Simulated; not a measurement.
# Rb2O, PBE: a self-consistent calculation at fixed positions

Program: an electronic-structure code (development build), plane waves with its own PAW datasets. The cell is a known structure type with other elements put in, at an estimated volume. It was generated, and needn't be a real material.

## Input

Lengths are in Å, energies in eV and positions fractional. Keys for the starting density, mixing and convergence are left out.

```yaml
crystal:
  lattice:
    - [0.0, 3.366462, 3.366462]
    - [3.366462, 0.0, 3.366462]
    - [3.366462, 3.366462, 0.0]
  atoms:
    - { symbol: Rb, position: [0.25, 0.25, 0.25] }
    - { symbol: Rb, position: [0.75, 0.75, 0.75] }
    - { symbol: O, position: [0.0, 0.0, 0.0] }
kpoints:
  mp_grid: { grid: [5, 5, 5], shift: [0.0, 0.0, 0.0] }
magnetization:
  spin_polarized: false
scf:
  occupations: { method: cold, width: 0.0686 }
  lower_state_search: "off"
hamiltonian:
  pseudopotentials: { kind: paw }
  xc: pbe
basis:
  ecutwfc: 420
```

## Result

- Free energy: -7102.3280 eV per cell, -2367.4427 eV per atom (its zero depends on the PAW datasets)
- Energy extrapolated to zero smearing: -7102.3280 eV per cell
- Valence electrons: 24
- k-points at the start of the run: 10
- Spin: not polarised

Electrons near each atom are the smooth valence density's integral over a sphere (radii in Å: Rb 1.40, O 0.95). The spheres may overlap, only waves up to 11 Å⁻¹ are summed, and the values aren't ionic charges.

| Atom | Electrons |
|---|---|
| Rb 1 | 7.52 |
| Rb 2 | 7.52 |
| O 3 | 5.51 |

Long-wave Fourier components of the smooth valence density, as its integral over the cell times exp(-iG·r), in electrons:

| h k l | d, Å | Re | Im |
|---|---|---|---|
| 0 1 0 | 3.887 | 5.47 | 0.00 |
| 1 0 0 | 3.887 | 5.47 | 0.00 |
| 1 1 1 | 3.887 | 5.47 | 0.00 |
| 0 0 1 | 3.887 | 5.47 | 0.00 |
| 0 1 1 | 3.366 | -4.61 | 0.00 |
| 1 0 1 | 3.366 | -4.61 | 0.00 |
| 1 1 0 | 3.366 | -4.61 | 0.00 |
| 1 -1 0 | 2.380 | 9.37 | 0.00 |
| 0 1 -1 | 2.380 | 9.37 | 0.00 |
| 1 0 -1 | 2.380 | 9.37 | 0.00 |
| 1 1 2 | 2.380 | 9.37 | 0.00 |
| 1 2 1 | 2.380 | 9.37 | 0.00 |
| 2 1 1 | 2.380 | 9.37 | 0.00 |
| 1 -1 1 | 2.030 | 2.97 | 0.00 |

This state isn't known to be the ground state.
